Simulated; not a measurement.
# BiHgO2, PBE: a self-consistent calculation at fixed positions

Program: an electronic-structure code (development build), plane waves with its own PAW datasets. The cell is a known structure type with other elements put in, then strained and with its atoms displaced. It was generated, and needn't be a real material.

## Input

Lengths are in Å, energies in eV and positions fractional. Keys for the starting density, mixing and convergence are left out.

```yaml
crystal:
  lattice:
    - [3.171757, 1.867848, 0.006765]
    - [3.195097, -1.907962, 0.010681]
    - [0.121384, 0.00579, -6.304319]
  atoms:
    - { symbol: Bi, position: [0.957665, 0.906635, 0.006412] }
    - { symbol: Hg, position: [0.458278, 0.498163, 0.47418] }
    - { symbol: O, position: [0.322801, 0.297162, 0.222464] }
    - { symbol: O, position: [0.639127, 0.7127, 0.780724] }
kpoints:
  mp_grid: { grid: [6, 6, 3], shift: [0.0, 0.5, 0.5] }
magnetization:
  spin_polarized: false
scf:
  occupations: { method: fermi_dirac, width: 0.0103 }
  lower_state_search: "off"
hamiltonian:
  pseudopotentials: { kind: paw }
  xc: pbe
basis:
  ecutwfc: 420
```

## Result

- Free energy: -27341.3736 eV per cell, -6835.3434 eV per atom (its zero depends on the PAW datasets)
- Energy extrapolated to zero smearing: -27341.3732 eV per cell
- Valence electrons: 47
- k-points at the start of the run: 54
- Spin: not polarised

Electrons near each atom are the smooth valence density's integral over a sphere (radii in Å: Bi 1.40, Hg 1.40, O 0.95). The spheres may overlap, only waves up to 11 Å⁻¹ are summed, and the values aren't ionic charges.

| Atom | Electrons |
|---|---|
| Bi 1 | 12.62 |
| Hg 2 | 18.67 |
| O 3 | 5.62 |
| O 4 | 5.51 |

Long-wave Fourier components of the smooth valence density, as its integral over the cell times exp(-iG·r), in electrons:

| h k l | d, Å | Re | Im |
|---|---|---|---|
| 0 0 1 | 6.305 | -2.91 | -3.34 |
| 0 1 0 | 3.265 | -8.63 | 4.60 |
| 1 0 0 | 3.230 | -9.66 | -1.83 |
| 1 1 0 | 3.183 | 11.9 | 9.13 |
| 0 0 2 | 3.152 | 11.9 | 3.62 |
| 0 1 1 | 2.908 | 9.76 | 6.35 |
| 0 1 -1 | 2.892 | 25.9 | 2.42 |
| 1 0 1 | 2.886 | 10.3 | 5.74 |
| 1 0 -1 | 2.863 | 25.2 | 4.25 |
| 1 1 1 | 2.860 | -0.46 | 0.68 |
| 1 1 -1 | 2.823 | -14.4 | 3.70 |
| 0 1 2 | 2.276 | -4.81 | -0.38 |
| 1 0 2 | 2.267 | -0.99 | -4.05 |
| 0 1 -2 | 2.260 | -0.38 | 6.28 |

This state isn't known to be the ground state.
